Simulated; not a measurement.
# Sn2PrNi2, PBE: a self-consistent calculation at fixed positions

Program: an electronic-structure code (development build), plane waves with its own PAW datasets. The cell matches entry 1539406 of the Crystallography Open Database, at 1.006 times its volume per atom.

## Input

Lengths are in Å, energies in eV and positions fractional. Keys for the starting density, mixing and convergence are left out.

```yaml
crystal:
  lattice:
    - [0.0, 4.437931, 0.0]
    - [4.437931, 0.0, 0.0]
    - [2.218965, 2.218965, -5.075213]
  atoms:
    - { symbol: Sn, position: [0.375, 0.375, 0.25] }
    - { symbol: Sn, position: [0.625, 0.625, 0.75] }
    - { symbol: Pr, position: [0.0, 0.0, 0.0] }
    - { symbol: Ni, position: [0.75, 0.25, 0.5] }
    - { symbol: Ni, position: [0.25, 0.75, 0.5] }
kpoints:
  mp_grid: { grid: [5, 5, 4], shift: [0.5, 0.5, 0.0] }
magnetization:
  spin_polarized: false
scf:
  occupations: { method: fermi_dirac }
  lower_state_search: "off"
hamiltonian:
  pseudopotentials: { kind: paw }
  xc: pbe
basis:
  ecutwfc: 420
```

## Result

- Free energy: -30663.8143 eV per cell, -6132.7629 eV per atom (its zero depends on the PAW datasets)
- Energy extrapolated to zero smearing: -30663.5522 eV per cell
- Valence electrons: 77
- k-points at the start of the run: 33
- Spin: not polarised

Electrons near each atom are the smooth valence density's integral over a sphere (radii in Å: Sn 1.40, Pr 1.40, Ni 1.38). The spheres may overlap, only waves up to 11 Å⁻¹ are summed, and the values aren't ionic charges.

| Atom | Electrons |
|---|---|
| Sn 1 | 12.58 |
| Sn 2 | 12.58 |
| Pr 3 | 10.35 |
| Ni 4 | 17.66 |
| Ni 5 | 17.66 |

Long-wave Fourier components of the smooth valence density, as its integral over the cell times exp(-iG·r), in electrons:

| h k l | d, Å | Re | Im |
|---|---|---|---|
| 0 0 1 | 5.075 | -23.1 | 0.00 |
| 0 1 0 | 4.066 | -6.47 | 0.00 |
| 1 0 0 | 4.066 | -6.47 | 0.00 |
| 0 1 1 | 4.066 | -6.47 | 0.00 |
| 1 0 1 | 4.066 | -6.47 | 0.00 |
| 1 1 1 | 3.138 | -5.06 | 0.00 |
| 1 -1 0 | 3.138 | -5.07 | 0.00 |
| 0 1 -1 | 2.691 | 15.1 | 0.00 |
| 1 0 -1 | 2.691 | 15.1 | 0.00 |
| 0 1 2 | 2.691 | 15.1 | 0.00 |
| 1 0 2 | 2.691 | 15.1 | 0.00 |
| 1 1 0 | 2.669 | 30.2 | 0.00 |
| 1 -1 1 | 2.669 | 30.2 | 0.00 |
| 1 -1 -1 | 2.669 | 30.2 | 0.00 |

This state isn't known to be the ground state.
